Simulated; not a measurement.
# Tm2S4Rb2, PBE: a self-consistent calculation at fixed positions

Program: an electronic-structure code (development build), plane waves with its own PAW datasets. The cell is disordered. It was generated, and needn't be a real material.

## Input

Lengths are in Å, energies in eV and positions fractional. Keys for the starting density, mixing and convergence are left out.

```yaml
crystal:
  lattice:
    - [5.628571, 1.193152, -0.216289]
    - [0.72224, 5.945087, 0.485866]
    - [-0.011528, -0.108834, 6.870851]
  atoms:
    - { symbol: Tm, position: [0.821674, 0.497888, 0.08527] }
    - { symbol: Tm, position: [0.276595, 0.066624, 0.37087] }
    - { symbol: S, position: [0.444089, 0.8343, 0.830798] }
    - { symbol: S, position: [0.10358, 0.036515, 0.994636] }
    - { symbol: S, position: [0.067112, 0.282435, 0.710286] }
    - { symbol: S, position: [0.357829, 0.396758, 0.047941] }
    - { symbol: Rb, position: [0.544273, 0.464032, 0.534199] }
    - { symbol: Rb, position: [0.924036, 0.82418, 0.665415] }
kpoints:
  mp_grid: { grid: [4, 3, 3], shift: [0.5, 0.5, 0.5] }
magnetization:
  spin_polarized: false
scf:
  occupations: { method: fermi_dirac }
  lower_state_search: "off"
hamiltonian:
  pseudopotentials: { kind: paw }
  xc: pbe
basis:
  ecutwfc: 420
```

## Result

- Free energy: -35969.0299 eV per cell, -4496.1287 eV per atom (its zero depends on the PAW datasets)
- Energy extrapolated to zero smearing: -35968.6125 eV per cell
- Valence electrons: 88
- k-points at the start of the run: 18
- Spin: not polarised

Electrons near each atom are the smooth valence density's integral over a sphere (radii in Å: Tm 1.40, S 1.32, Rb 1.40). The spheres may overlap, only waves up to 11 Å⁻¹ are summed, and the values aren't ionic charges.

| Atom | Electrons |
|---|---|
| Tm 1 | 20.79 |
| Tm 2 | 20.84 |
| S 3 | 5.28 |
| S 4 | 5.32 |
| S 5 | 5.32 |
| S 6 | 5.18 |
| Rb 7 | 7.52 |
| Rb 8 | 7.55 |

Long-wave Fourier components of the smooth valence density, as its integral over the cell times exp(-iG·r), in electrons:

| h k l | d, Å | Re | Im |
|---|---|---|---|
| 0 0 1 | 6.842 | 4.03 | -9.51 |
| 0 1 0 | 5.674 | -3.20 | -8.55 |
| 1 0 0 | 5.444 | 5.46 | -6.97 |
| 1 1 0 | 4.774 | -12.9 | -34.2 |
| 0 1 1 | 4.557 | -31.8 | 3.52 |
| 1 0 -1 | 4.406 | 15.5 | 15.8 |
| 0 1 -1 | 4.200 | -11.4 | 2.78 |
| 1 0 1 | 4.128 | 4.04 | 20.6 |
| 1 1 1 | 3.936 | -18.6 | 3.19 |
| 1 1 -1 | 3.895 | 14.1 | -15.6 |
| 0 0 2 | 3.421 | 10.4 | -5.09 |
| 1 -1 0 | 3.415 | 9.04 | -31.7 |
| 1 -1 -1 | 3.174 | 9.67 | -0.99 |
| 0 1 2 | 3.043 | -7.50 | 28.0 |

This state isn't known to be the ground state.
